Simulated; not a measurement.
# F6PtNa2H6, r2SCAN: a self-consistent calculation at fixed positions

Program: an electronic-structure code (development build), plane waves with its own PAW datasets. The cell is a known structure type with other elements put in, at an estimated volume. It was generated, and needn't be a real material.

## Input

Lengths are in Å, energies in eV and positions fractional. Keys for the starting density, mixing and convergence are left out.

```yaml
crystal:
  lattice:
    - [3.070458, 5.318185, 0.0]
    - [-3.070458, 5.318185, 0.0]
    - [0.0, 0.0, 5.007727]
  atoms:
    - { symbol: F, position: [0.296, 0.727, 0.256] }
    - { symbol: F, position: [0.977, 0.296, 0.256] }
    - { symbol: F, position: [0.727, 0.977, 0.256] }
    - { symbol: F, position: [0.704, 0.273, 0.744] }
    - { symbol: F, position: [0.023, 0.704, 0.744] }
    - { symbol: F, position: [0.273, 0.023, 0.744] }
    - { symbol: Pt, position: [0.0, 0.0, 0.0] }
    - { symbol: Na, position: [0.3333, 0.3334, 0.0] }
    - { symbol: Na, position: [0.6667, 0.6666, 0.0] }
    - { symbol: H, position: [0.346, 0.803, 0.404] }
    - { symbol: H, position: [0.851, 0.346, 0.404] }
    - { symbol: H, position: [0.803, 0.851, 0.404] }
    - { symbol: H, position: [0.654, 0.197, 0.596] }
    - { symbol: H, position: [0.149, 0.654, 0.596] }
    - { symbol: H, position: [0.197, 0.149, 0.596] }
kpoints:
  mp_grid: { grid: [4, 4, 4], shift: [0.0, 0.0, 0.0] }
magnetization:
  spin_polarized: false
scf:
  occupations: { method: fermi_dirac, width: 0.0621 }
  lower_state_search: "off"
hamiltonian:
  pseudopotentials: { kind: paw }
  xc: r2scan
basis:
  ecutwfc: 500
```

## Result

- Free energy: -20459.6015 eV per cell, -1363.9734 eV per atom (its zero depends on the PAW datasets)
- Energy extrapolated to zero smearing: -20459.5866 eV per cell
- Valence electrons: 84
- k-points at the start of the run: 36
- Spin: not polarised

Electrons near each atom are the smooth valence density's integral over a sphere (radii in Å: F 0.96, Pt 1.40, Na 1.40, H 0.66). The spheres may overlap, only waves up to 11 Å⁻¹ are summed, and the values aren't ionic charges.

| Atom | Electrons |
|---|---|
| F 1 | 6.83 |
| F 2 | 6.83 |
| F 3 | 6.83 |
| F 4 | 6.83 |
| F 5 | 6.83 |
| F 6 | 6.83 |
| Pt 7 | 17.21 |
| Na 8 | 8.22 |
| Na 9 | 8.22 |
| H 10 | 0.92 |
| H 11 | 0.92 |
| H 12 | 0.92 |
| H 13 | 0.92 |
| H 14 | 0.92 |
| H 15 | 0.92 |

Long-wave Fourier components of the smooth valence density, as its integral over the cell times exp(-iG·r), in electrons:

| h k l | d, Å | Re | Im |
|---|---|---|---|
| 0 1 0 | 5.318 | 15.1 | 0.00 |
| 1 0 0 | 5.318 | 15.1 | 0.00 |
| 1 1 0 | 5.318 | 15.1 | 0.00 |
| 0 0 1 | 5.008 | 25.2 | 0.00 |
| 0 1 1 | 3.646 | 7.89 | 0.00 |
| 0 1 -1 | 3.646 | 2.51 | 0.00 |
| 1 0 1 | 3.646 | 7.90 | 0.00 |
| 1 0 -1 | 3.646 | 2.52 | 0.00 |
| 1 1 1 | 3.646 | 2.52 | 0.00 |
| 1 1 -1 | 3.646 | 7.90 | 0.00 |
| 1 -1 0 | 3.071 | 9.14 | 0.00 |
| 1 2 0 | 3.071 | 9.14 | 0.00 |
| 2 1 0 | 3.071 | 9.14 | 0.00 |
| 0 2 0 | 2.659 | -6.12 | 0.00 |

This state isn't known to be the ground state.
